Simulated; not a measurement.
# N4Ce2Sr2, PBE: a self-consistent calculation at fixed positions

Program: an electronic-structure code (development build), plane waves with its own PAW datasets. The cell is strained, with displaced atoms. It was generated, and needn't be a real material.

## Input

Lengths are in Å, energies in eV and positions fractional. Keys for the starting density, mixing and convergence are left out.

```yaml
crystal:
  lattice:
    - [5.539334, 3.179222, 0.054964]
    - [-1.795923, 3.091715, -0.021416]
    - [-1.758065, 1.011555, 6.01656]
  atoms:
    - { symbol: "N", position: [0.131041, 0.573799, 0.742627] }
    - { symbol: "N", position: [0.606712, 0.123735, 0.758562] }
    - { symbol: "N", position: [0.39927, 0.812262, 0.258542] }
    - { symbol: "N", position: [0.87844, 0.403567, 0.271307] }
    - { symbol: Ce, position: [0.191174, 0.288702, 0.484573] }
    - { symbol: Ce, position: [0.783475, 0.706267, 0.521419] }
    - { symbol: Sr, position: [0.023072, 0.99088, 0.956614] }
    - { symbol: Sr, position: [0.524424, 0.575961, 0.960938] }
kpoints:
  mp_grid: { grid: [3, 5, 3], shift: [0.5, 0.5, 0.5] }
magnetization:
  spin_polarized: false
scf:
  occupations: { method: fermi_dirac }
  lower_state_search: "off"
hamiltonian:
  pseudopotentials: { kind: paw }
  xc: pbe
basis:
  ecutwfc: 420
```

## Result

- Free energy: -21780.5363 eV per cell, -2722.5670 eV per atom (its zero depends on the PAW datasets)
- Energy extrapolated to zero smearing: -21780.4739 eV per cell
- Valence electrons: 64
- k-points at the start of the run: 23
- Spin: not polarised

Electrons near each atom are the smooth valence density's integral over a sphere (radii in Å: N 1.02, Ce 1.40, Sr 1.40). The spheres may overlap, only waves up to 11 Å⁻¹ are summed, and the values aren't ionic charges.

| Atom | Electrons |
|---|---|
| N 1 | 4.92 |
| N 2 | 4.75 |
| N 3 | 4.56 |
| N 4 | 4.81 |
| Ce 5 | 9.57 |
| Ce 6 | 9.45 |
| Sr 7 | 8.28 |
| Sr 8 | 8.40 |

Long-wave Fourier components of the smooth valence density, as its integral over the cell times exp(-iG·r), in electrons:

| h k l | d, Å | Re | Im |
|---|---|---|---|
| 1 0 0 | 6.308 | 4.30 | 0.42 |
| 0 0 1 | 6.035 | -3.70 | 4.43 |
| 1 0 -1 | 4.750 | -4.29 | -0.27 |
| 1 0 1 | 4.054 | -5.19 | -0.12 |
| 0 1 0 | 3.439 | -4.85 | 3.10 |
| 0 1 1 | 3.417 | 4.50 | 3.85 |
| 2 0 0 | 3.154 | 3.26 | -4.44 |
| 1 -1 -1 | 3.071 | 0.82 | -2.22 |
| 1 1 0 | 3.069 | -2.05 | -4.03 |
| 0 0 2 | 3.018 | 3.25 | 5.68 |
| 2 0 -1 | 2.995 | 2.18 | -3.53 |
| 1 -1 0 | 2.972 | 3.42 | 3.17 |
| 1 1 1 | 2.942 | 4.15 | -1.05 |
| 1 0 -2 | 2.906 | 1.86 | 0.14 |

This state isn't known to be the ground state.
